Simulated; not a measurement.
# In2Li2O4, r2SCAN: a self-consistent calculation at fixed positions

Program: an electronic-structure code (development build), plane waves with its own PAW datasets. The cell is strained, with displaced atoms. It was generated, and needn't be a real material. It carries a charge of +1 e.

## Input

Lengths are in Å, energies in eV and positions fractional. Keys for the starting density, mixing and convergence are left out.

```yaml
crystal:
  lattice:
    - [-0.106135, 4.445187, 0.011173]
    - [4.347925, -0.106135, 0.037327]
    - [2.081044, 2.157598, -4.451674]
  atoms:
    - { symbol: In, position: [0.983226, 0.957051, 0.061654], spin: 0.125 }
    - { symbol: In, position: [0.746262, 0.251501, 0.52048], spin: 0.125 }
    - { symbol: Li, position: [0.503991, 0.497014, 0.01736], spin: 0.125 }
    - { symbol: Li, position: [0.248988, 0.753847, 0.49533], spin: 0.125 }
    - { symbol: O, position: [0.247264, 0.24972, 0.498814], spin: 0.125 }
    - { symbol: O, position: [0.974697, 0.486579, 0.013396], spin: 0.125 }
    - { symbol: O, position: [0.480148, 0.990003, 0.005663], spin: 0.125 }
    - { symbol: O, position: [0.754289, 0.75437, 0.514486], spin: 0.125 }
kpoints:
  mp_grid: { grid: [5, 5, 4], shift: [0.0, 0.5, 0.0] }
magnetization:
  spin_polarized: true
scf:
  occupations: { method: fermi_dirac, width: 0.0351 }
hamiltonian:
  pseudopotentials: { kind: paw }
  xc: r2scan
basis:
  ecutwfc: 500
total_charge: 1.0
```

## Result

- Free energy: -13919.7760 eV per cell, -1739.9720 eV per atom (its zero depends on the PAW datasets)
- Energy extrapolated to zero smearing: -13919.7682 eV per cell
- Valence electrons: 55
- k-points at the start of the run: 51
- Spin: collinear
- Total spin moment of the cell: about 1.0 μB

Electrons near each atom are the smooth valence density's integral over a sphere (radii in Å: In 1.40, Li 1.40, O 0.95). The spheres may overlap, only waves up to 11 Å⁻¹ are summed, and the values aren't ionic charges. The spin moments are the program's own, from other spheres that don't overlap.

| Atom | Electrons | Spin moment, μB |
|---|---|---|
| In 1 | 11.56 | 0.01 |
| In 2 | 11.48 | 0.00 |
| Li 3 | 3.05 | 0.00 |
| Li 4 | 2.98 | 0.00 |
| O 5 | 5.54 | 0.39 |
| O 6 | 5.59 | 0.25 |
| O 7 | 5.62 | 0.23 |
| O 8 | 5.69 | 0.12 |

Long-wave Fourier components of the smooth valence density, as the integral over the cell of the density times exp(-iG·r), in electrons:

| h k l | d, Å | Re | Im |
|---|---|---|---|
| 0 0 1 | 4.475 | -0.64 | -2.93 |
| 1 0 0 | 3.988 | 6.89 | 8.17 |
| 1 0 1 | 3.969 | 4.81 | -9.20 |
| 0 1 0 | 3.935 | 6.68 | -4.59 |
| 0 1 1 | 3.881 | 7.35 | 6.04 |
| 1 -1 0 | 3.183 | -0.09 | -2.27 |
| 1 1 1 | 3.033 | 0.09 | -1.42 |
| 1 -1 1 | 2.605 | -0.46 | -4.07 |
| 1 -1 -1 | 2.583 | 0.37 | 1.20 |
| 1 1 0 | 2.530 | 0.29 | 0.86 |
| 1 1 2 | 2.492 | -0.12 | -4.28 |
| 1 0 -1 | 2.483 | 4.94 | -1.41 |
| 0 1 -1 | 2.480 | 2.77 | 7.85 |
| 1 0 2 | 2.470 | 5.74 | 0.61 |

This state isn't known to be the ground state.
